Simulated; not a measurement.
# Ir2Ni2Co2, HSE06: a self-consistent calculation at fixed positions

Program: an electronic-structure code (development build), plane waves with its own PAW datasets. The cell is a known structure type with other elements put in, then strained and with its atoms displaced. It was generated, and needn't be a real material.

## Input

Lengths are in Å, energies in eV and positions fractional. Keys for the starting density, mixing and convergence are left out.

```yaml
crystal:
  lattice:
    - [1.857174, 3.090315, 0.078128]
    - [-1.966004, 3.153148, 0.009208]
    - [0.08712, 0.063739, 4.962607]
  atoms:
    - { symbol: Ir, position: [0.423286, 0.257533, 0.259211], spin: 1.0 }
    - { symbol: Ir, position: [0.635099, 0.678077, 0.73857], spin: 1.0 }
    - { symbol: Ni, position: [0.290212, 0.322664, 0.752629], spin: 2.0 }
    - { symbol: Ni, position: [0.71545, 0.647028, 0.24872], spin: 2.0 }
    - { symbol: Co, position: [0.961213, 0.000268, 0.976391], spin: 3.0 }
    - { symbol: Co, position: [0.946072, 0.035659, 0.541697], spin: 3.0 }
kpoints:
  mp_grid: { grid: [6, 5, 4], shift: [0, 0, 0] }
magnetization:
  spin_polarized: true
scf:
  occupations: { method: gaussian, width: 0.0734 }
hamiltonian:
  pseudopotentials: { kind: paw }
  xc: hse06
basis:
  ecutwfc: 420
```

## Result

- Free energy: -45789.4734 eV per cell, -7631.5789 eV per atom (its zero depends on the PAW datasets)
- Energy extrapolated to zero smearing: -45789.4717 eV per cell
- Valence electrons: 104
- k-points at the start of the run: 62
- Spin: collinear
- Total spin moment of the cell: about 7.8 μB

Electrons near each atom are the smooth valence density's integral over a sphere (radii in Å: Ir 1.40, Ni 1.38, Co 1.39). The spheres may overlap, only waves up to 11 Å⁻¹ are summed, and the values aren't ionic charges. The spin moments are the program's own, from other spheres that don't overlap.

| Atom | Electrons | Spin moment, μB |
|---|---|---|
| Ir 1 | 17.14 | 0.91 |
| Ir 2 | 17.22 | 0.83 |
| Ni 3 | 19.72 | 0.82 |
| Ni 4 | 19.58 | 0.99 |
| Co 5 | 18.00 | 2.12 |
| Co 6 | 18.13 | 2.12 |

Long-wave Fourier components of the smooth valence density, as its integral over the cell times exp(-iG·r), in electrons:

| h k l | d, Å | Re | Im |
|---|---|---|---|
| 0 0 1 | 4.959 | -1.04 | 6.14 |
| 0 1 0 | 3.309 | 5.92 | -5.48 |
| 1 0 0 | 3.209 | 1.93 | 10.7 |
| 1 1 0 | 3.119 | -2.75 | 2.90 |
| 0 1 -1 | 2.774 | -4.84 | -0.98 |
| 1 0 1 | 2.751 | 14.4 | 4.94 |
| 0 1 1 | 2.731 | 6.40 | 5.77 |
| 1 1 1 | 2.674 | -2.60 | 5.30 |
| 1 0 -1 | 2.640 | -11.6 | -7.40 |
| 1 1 -1 | 2.608 | 3.28 | -1.91 |
| 0 0 2 | 2.479 | -19.9 | -2.37 |
| 1 0 2 | 2.006 | 32.7 | 1.37 |
| 0 1 -2 | 2.000 | 30.1 | 1.37 |
| 0 1 2 | 1.968 | 31.1 | -1.81 |

This state isn't known to be the ground state.
